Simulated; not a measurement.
# MnBr2, PBE: a self-consistent calculation at fixed positions

Program: an electronic-structure code (development build), plane waves with its own PAW datasets. The cell is a known structure type with other elements put in, then strained and with its atoms displaced. It was generated, and needn't be a real material.

## Input

Lengths are in Å, energies in eV and positions fractional. Keys for the starting density, mixing and convergence are left out.

```yaml
crystal:
  lattice:
    - [1.799942, 3.316425, -0.032272]
    - [-1.928764, 3.3908, -0.018686]
    - [-0.022481, -0.048685, 6.158399]
  atoms:
    - { symbol: Mn, position: [0.962782, 0.044241, 0.989973] }
    - { symbol: Br, position: [0.369764, 0.298919, 0.232747] }
    - { symbol: Br, position: [0.682015, 0.705867, 0.793277] }
kpoints:
  mp_grid: { grid: [6, 5, 3], shift: [0.0, 0.5, 0.5] }
magnetization:
  spin_polarized: false
scf:
  occupations: { method: fermi_dirac }
  lower_state_search: "off"
hamiltonian:
  pseudopotentials: { kind: paw }
  xc: pbe
basis:
  ecutwfc: 420
```

## Result

- Free energy: -9465.2803 eV per cell, -3155.0934 eV per atom (its zero depends on the PAW datasets)
- Energy extrapolated to zero smearing: -9465.1770 eV per cell
- Valence electrons: 29
- k-points at the start of the run: 46
- Spin: not polarised

Electrons near each atom are the smooth valence density's integral over a sphere (radii in Å: Mn 1.40, Br 1.40). The spheres may overlap, only waves up to 11 Å⁻¹ are summed, and the values aren't ionic charges.

| Atom | Electrons |
|---|---|
| Mn 1 | 14.35 |
| Br 2 | 6.09 |
| Br 3 | 6.15 |

Long-wave Fourier components of the smooth valence density, as its integral over the cell times exp(-iG·r), in electrons:

| h k l | d, Å | Re | Im |
|---|---|---|---|
| 0 0 1 | 6.158 | 15.6 | 0.65 |
| 1 1 0 | 3.351 | 6.79 | 0.30 |
| 0 1 0 | 3.313 | 8.65 | -3.01 |
| 1 0 0 | 3.204 | 6.99 | 3.10 |
| 0 0 2 | 3.079 | 5.08 | 2.24 |
| 1 1 -1 | 2.963 | 5.41 | -0.63 |
| 1 1 1 | 2.924 | 13.5 | -0.65 |
| 0 1 -1 | 2.918 | 14.3 | -3.15 |
| 0 1 1 | 2.916 | 4.67 | -1.69 |
| 1 0 -1 | 2.859 | 13.6 | 1.42 |
| 1 0 1 | 2.826 | 5.05 | 4.12 |
| 1 1 -2 | 2.285 | 9.26 | -1.48 |
| 0 1 -2 | 2.256 | 9.42 | -3.12 |
| 0 1 2 | 2.254 | 8.06 | -1.23 |

This state isn't known to be the ground state.
